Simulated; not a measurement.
# ErNi2Si2, PBE: a self-consistent calculation at fixed positions

Program: an electronic-structure code (development build), plane waves with its own PAW datasets. The cell is a known structure type with other elements put in, at an estimated volume. It was generated, and needn't be a real material.

## Input

Lengths are in Å, energies in eV and positions fractional. Keys for the starting density, mixing and convergence are left out.

```yaml
crystal:
  lattice:
    - [0.0, 3.798191, 0.0]
    - [3.798191, 0.0, 0.0]
    - [1.899096, 1.899096, -4.849841]
  atoms:
    - { symbol: Er, position: [0.0, 0.0, 0.0] }
    - { symbol: Ni, position: [0.75, 0.25, 0.5] }
    - { symbol: Ni, position: [0.25, 0.75, 0.5] }
    - { symbol: Si, position: [0.375, 0.375, 0.25] }
    - { symbol: Si, position: [0.625, 0.625, 0.75] }
kpoints:
  mp_grid: { grid: [5, 5, 4], shift: [0.0, 0.0, 0.5] }
magnetization:
  spin_polarized: false
scf:
  occupations: { method: fermi_dirac }
  lower_state_search: "off"
hamiltonian:
  pseudopotentials: { kind: paw }
  xc: pbe
basis:
  ecutwfc: 420
```

## Result

- Free energy: -25040.8841 eV per cell, -5008.1768 eV per atom (its zero depends on the PAW datasets)
- Energy extrapolated to zero smearing: -25040.5945 eV per cell
- Valence electrons: 66
- k-points at the start of the run: 30
- Spin: not polarised

Electrons near each atom are the smooth valence density's integral over a sphere (radii in Å: Er 1.40, Ni 1.38, Si 1.40). The spheres may overlap, only waves up to 11 Å⁻¹ are summed, and the values aren't ionic charges.

| Atom | Electrons |
|---|---|
| Er 1 | 20.18 |
| Ni 2 | 18.25 |
| Ni 3 | 18.25 |
| Si 4 | 3.93 |
| Si 5 | 3.93 |

Long-wave Fourier components of the smooth valence density, as its integral over the cell times exp(-iG·r), in electrons:

| h k l | d, Å | Re | Im |
|---|---|---|---|
| 0 0 1 | 4.850 | -13.7 | 0.00 |
| 0 1 0 | 3.537 | 13.7 | 0.00 |
| 0 1 1 | 3.537 | 13.7 | 0.00 |
| 1 0 0 | 3.537 | 13.7 | 0.00 |
| 1 0 1 | 3.537 | 13.7 | 0.00 |
| 1 1 1 | 2.686 | -10.8 | 0.00 |
| 1 -1 0 | 2.686 | -10.8 | 0.00 |
| 0 1 2 | 2.462 | 13.3 | 0.00 |
| 0 1 -1 | 2.462 | 13.3 | 0.00 |
| 1 0 2 | 2.462 | 13.3 | 0.00 |
| 1 0 -1 | 2.462 | 13.3 | 0.00 |
| 0 0 2 | 2.425 | 35.5 | 0.00 |
| 1 1 0 | 2.349 | 35.6 | 0.00 |
| 1 1 2 | 2.349 | 35.6 | 0.00 |

This state isn't known to be the ground state.
